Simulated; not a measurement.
# Cd6Ni2, PBE: a self-consistent calculation at fixed positions

Program: an electronic-structure code (development build), plane waves with its own PAW datasets. The cell is a known structure type with other elements put in, then strained and with its atoms displaced. It was generated, and needn't be a real material.

## Input

Lengths are in Å, energies in eV and positions fractional. Keys for the starting density, mixing and convergence are left out.

```yaml
crystal:
  lattice:
    - [5.703634, -0.031301, -0.001557]
    - [-0.031301, 5.313334, 0.040536]
    - [-0.001557, 0.040536, 5.59051]
  atoms:
    - { symbol: Cd, position: [0.242849, 0.007273, 0.516989] }
    - { symbol: Cd, position: [0.457691, 0.751897, 0.008706] }
    - { symbol: Cd, position: [0.793851, 0.985144, 0.48223] }
    - { symbol: Cd, position: [0.497383, 0.203287, 0.027787] }
    - { symbol: Cd, position: [0.01043, 0.493123, 0.712935] }
    - { symbol: Cd, position: [0.04806, 0.456064, 0.29748] }
    - { symbol: Ni, position: [0.985026, 0.985027, 0.962233] }
    - { symbol: Ni, position: [0.536248, 0.515898, 0.440822] }
kpoints:
  mp_grid: { grid: [3, 4, 3], shift: [0.5, 0.5, 0.5] }
magnetization:
  spin_polarized: false
scf:
  occupations: { method: fermi_dirac }
  lower_state_search: "off"
hamiltonian:
  pseudopotentials: { kind: paw }
  xc: pbe
basis:
  ecutwfc: 420
```

## Result

- Free energy: -61202.8620 eV per cell, -7650.3578 eV per atom (its zero depends on the PAW datasets)
- Energy extrapolated to zero smearing: -61202.8067 eV per cell
- Valence electrons: 156
- k-points at the start of the run: 18
- Spin: not polarised

Electrons near each atom are the smooth valence density's integral over a sphere (radii in Å: Cd 1.40, Ni 1.38). The spheres may overlap, only waves up to 11 Å⁻¹ are summed, and the values aren't ionic charges.

| Atom | Electrons |
|---|---|
| Cd 1 | 18.75 |
| Cd 2 | 18.80 |
| Cd 3 | 18.74 |
| Cd 4 | 18.80 |
| Cd 5 | 18.83 |
| Cd 6 | 18.83 |
| Ni 7 | 17.16 |
| Ni 8 | 17.19 |

Long-wave Fourier components of the smooth valence density, as its integral over the cell times exp(-iG·r), in electrons:

| h k l | d, Å | Re | Im |
|---|---|---|---|
| 1 0 0 | 5.703 | 5.73 | -6.67 |
| 0 0 1 | 5.590 | -8.62 | -5.92 |
| 0 1 0 | 5.313 | 5.81 | -0.73 |
| 1 0 -1 | 3.993 | -15.6 | -17.1 |
| 1 0 1 | 3.991 | -14.5 | 9.10 |
| 1 -1 0 | 3.910 | 0.15 | 7.29 |
| 0 1 1 | 3.880 | 5.81 | 8.88 |
| 1 1 0 | 3.865 | 0.09 | -1.81 |
| 0 1 -1 | 3.823 | 15.1 | -5.84 |
| 1 -1 -1 | 3.221 | -13.1 | 3.78 |
| 1 1 1 | 3.195 | 7.52 | 4.80 |
| 1 -1 1 | 3.187 | -0.05 | -3.56 |
| 1 1 -1 | 3.164 | 2.77 | 7.93 |
| 2 0 0 | 2.852 | 48.7 | 0.20 |

This state isn't known to be the ground state.
